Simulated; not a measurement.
# Ca2Sn2B4O12, r2SCAN: a self-consistent calculation at fixed positions

Program: an electronic-structure code (development build), plane waves with its own PAW datasets. The cell is strained, with displaced atoms. It was generated, and needn't be a real material.

## Input

Lengths are in Å, energies in eV and positions fractional. Keys for the starting density, mixing and convergence are left out.

```yaml
crystal:
  lattice:
    - [4.947866, 3.03615, -5.458244]
    - [-2.417209, 4.34706, -0.056992]
    - [2.390897, 1.361217, 5.300907]
  atoms:
    - { symbol: Ca, position: [0.008552, 0.003206, 0.008047] }
    - { symbol: Ca, position: [0.504375, 0.493291, 0.502534] }
    - { symbol: Sn, position: [0.988233, 0.504785, 0.498941] }
    - { symbol: Sn, position: [0.499571, 0.003901, 0.005579] }
    - { symbol: B, position: [0.260557, 0.512961, 0.97712] }
    - { symbol: B, position: [0.768356, 0.003179, 0.493522] }
    - { symbol: B, position: [0.2457, 0.986748, 0.531085] }
    - { symbol: B, position: [0.744619, 0.490229, 0.019515] }
    - { symbol: O, position: [0.388429, 0.315879, 0.100075] }
    - { symbol: O, position: [0.88594, 0.834574, 0.612615] }
    - { symbol: O, position: [0.276638, 0.79111, 0.995994] }
    - { symbol: O, position: [0.772029, 0.282692, 0.500208] }
    - { symbol: O, position: [0.108469, 0.374597, 0.841461] }
    - { symbol: O, position: [0.621047, 0.893407, 0.33845] }
    - { symbol: O, position: [0.102955, 0.1581, 0.367158] }
    - { symbol: O, position: [0.603706, 0.658694, 0.871307] }
    - { symbol: O, position: [0.225962, 0.730856, 0.499847] }
    - { symbol: O, position: [0.724991, 0.218009, 0.99543] }
    - { symbol: O, position: [0.379228, 0.120095, 0.660254] }
    - { symbol: O, position: [0.881652, 0.615648, 0.155774] }
kpoints:
  mp_grid: { grid: [3, 4, 3], shift: [0.0, 0.5, 0.0] }
magnetization:
  spin_polarized: false
scf:
  occupations: { method: fermi_dirac, width: 0.0284 }
  lower_state_search: "off"
hamiltonian:
  pseudopotentials: { kind: paw }
  xc: r2scan
basis:
  ecutwfc: 500
```

## Result

- Free energy: -23189.5191 eV per cell, -1159.4760 eV per atom (its zero depends on the PAW datasets)
- Energy extrapolated to zero smearing: -23189.5191 eV per cell
- Valence electrons: 132
- k-points at the start of the run: 18
- Spin: not polarised

Electrons near each atom are the smooth valence density's integral over a sphere (radii in Å: Ca 1.40, Sn 1.40, B 1.15, O 0.95). The spheres may overlap, only waves up to 11 Å⁻¹ are summed, and the values aren't ionic charges.

| Atom | Electrons |
|---|---|
| Ca 1 | 8.51 |
| Ca 2 | 8.44 |
| Sn 3 | 12.44 |
| Sn 4 | 12.66 |
| B 5 | 4.65 |
| B 6 | 5.50 |
| B 7 | 5.41 |
| B 8 | 5.14 |
| O 9 | 5.94 |
| O 10 | 6.03 |
| O 11 | 5.90 |
| O 12 | 5.92 |
| O 13 | 5.84 |
| O 14 | 5.91 |
| O 15 | 5.81 |
| O 16 | 5.85 |
| O 17 | 5.96 |
| O 18 | 5.91 |
| O 19 | 5.96 |
| O 20 | 5.95 |

Long-wave Fourier components of the smooth valence density, as the integral over the cell of the density times exp(-iG·r), in electrons:

| h k l | d, Å | Re | Im |
|---|---|---|---|
| 1 0 0 | 7.661 | 0.17 | 1.03 |
| 0 0 1 | 5.746 | 0.59 | 0.19 |
| 1 0 -1 | 5.350 | -18.4 | -0.97 |
| 0 1 0 | 4.970 | 1.72 | -1.20 |
| 1 1 0 | 4.246 | -9.61 | -1.91 |
| 1 -1 0 | 4.097 | -9.20 | -3.20 |
| 1 0 1 | 4.092 | -9.17 | -3.34 |
| 2 0 0 | 3.830 | 12.8 | 1.01 |
| 0 1 1 | 3.769 | 13.8 | -3.52 |
| 0 1 -1 | 3.749 | 14.7 | 0.03 |
| 2 0 -1 | 3.684 | 1.57 | -0.70 |
| 1 1 -1 | 3.683 | -1.26 | -1.13 |
| 1 -1 -1 | 3.601 | 0.12 | 0.01 |
| 1 1 1 | 3.198 | -0.68 | 0.16 |

This state isn't known to be the ground state.
